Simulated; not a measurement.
# Au2Cl6Cs2, r2SCAN: a self-consistent calculation at fixed positions

Program: an electronic-structure code (development build), plane waves with its own PAW datasets. The cell is a known structure type with other elements put in, then strained and with its atoms displaced. It was generated, and needn't be a real material.

## Input

Lengths are in Å, energies in eV and positions fractional. Keys for the starting density, mixing and convergence are left out.

```yaml
crystal:
  lattice:
    - [0.012744, 7.28667, 0.033602]
    - [7.773251, 0.012744, 0.086386]
    - [3.83005, 3.625222, -5.334724]
  atoms:
    - { symbol: Au, position: [0.00902, 0.0021, 0.987688] }
    - { symbol: Au, position: [0.491316, 0.485789, 0.014455] }
    - { symbol: Cl, position: [0.242445, 0.231563, 0.983096] }
    - { symbol: Cl, position: [0.218602, 0.783951, 0.000563] }
    - { symbol: Cl, position: [0.777342, 0.774507, 0.006216] }
    - { symbol: Cl, position: [0.800975, 0.228181, 0.977445] }
    - { symbol: Cl, position: [0.689481, 0.70689, 0.589657] }
    - { symbol: Cl, position: [0.284301, 0.292492, 0.42006] }
    - { symbol: Cs, position: [0.760793, 0.237411, 0.509479] }
    - { symbol: Cs, position: [0.241454, 0.752458, 0.511858] }
kpoints:
  mp_grid: { grid: [3, 3, 4], shift: [0.5, 0.0, 0.0] }
magnetization:
  spin_polarized: false
scf:
  occupations: { method: fermi_dirac }
  lower_state_search: "off"
hamiltonian:
  pseudopotentials: { kind: paw }
  xc: r2scan
basis:
  ecutwfc: 500
```

## Result

- Free energy: -44212.4394 eV per cell, -4421.2439 eV per atom (its zero depends on the PAW datasets)
- Energy extrapolated to zero smearing: -44212.4371 eV per cell
- Valence electrons: 98
- k-points at the start of the run: 19
- Spin: not polarised

Electrons near each atom are the smooth valence density's integral over a sphere (radii in Å: Au 1.40, Cl 1.28, Cs 1.40). The spheres may overlap, only waves up to 11 Å⁻¹ are summed, and the values aren't ionic charges.

| Atom | Electrons |
|---|---|
| Au 1 | 17.93 |
| Au 2 | 17.95 |
| Cl 3 | 6.18 |
| Cl 4 | 6.27 |
| Cl 5 | 6.21 |
| Cl 6 | 6.25 |
| Cl 7 | 6.27 |
| Cl 8 | 6.36 |
| Cs 9 | 6.67 |
| Cs 10 | 6.67 |

Long-wave Fourier components of the smooth valence density, as the integral over the cell of the density times exp(-iG·r), in electrons:

| h k l | d, Å | Re | Im |
|---|---|---|---|
| 0 1 0 | 6.375 | 1.12 | -1.81 |
| 0 1 1 | 6.239 | 1.44 | 1.32 |
| 1 0 0 | 6.064 | 1.53 | -2.39 |
| 1 0 1 | 6.013 | 0.79 | 0.79 |
| 0 0 1 | 5.394 | 32.6 | 2.07 |
| 1 1 1 | 5.324 | 31.8 | 2.26 |
| 1 -1 0 | 5.307 | 32.2 | -0.11 |
| 0 2 1 | 3.886 | 28.8 | 1.76 |
| 1 1 0 | 3.832 | 28.7 | 0.41 |
| 1 -1 1 | 3.800 | 28.5 | -3.07 |
| 1 -1 -1 | 3.766 | 29.2 | -1.43 |
| 1 1 2 | 3.748 | 28.4 | -0.03 |
| 2 0 1 | 3.643 | 27.4 | 1.46 |
| 1 2 1 | 3.295 | -4.77 | -1.84 |

This state isn't known to be the ground state.
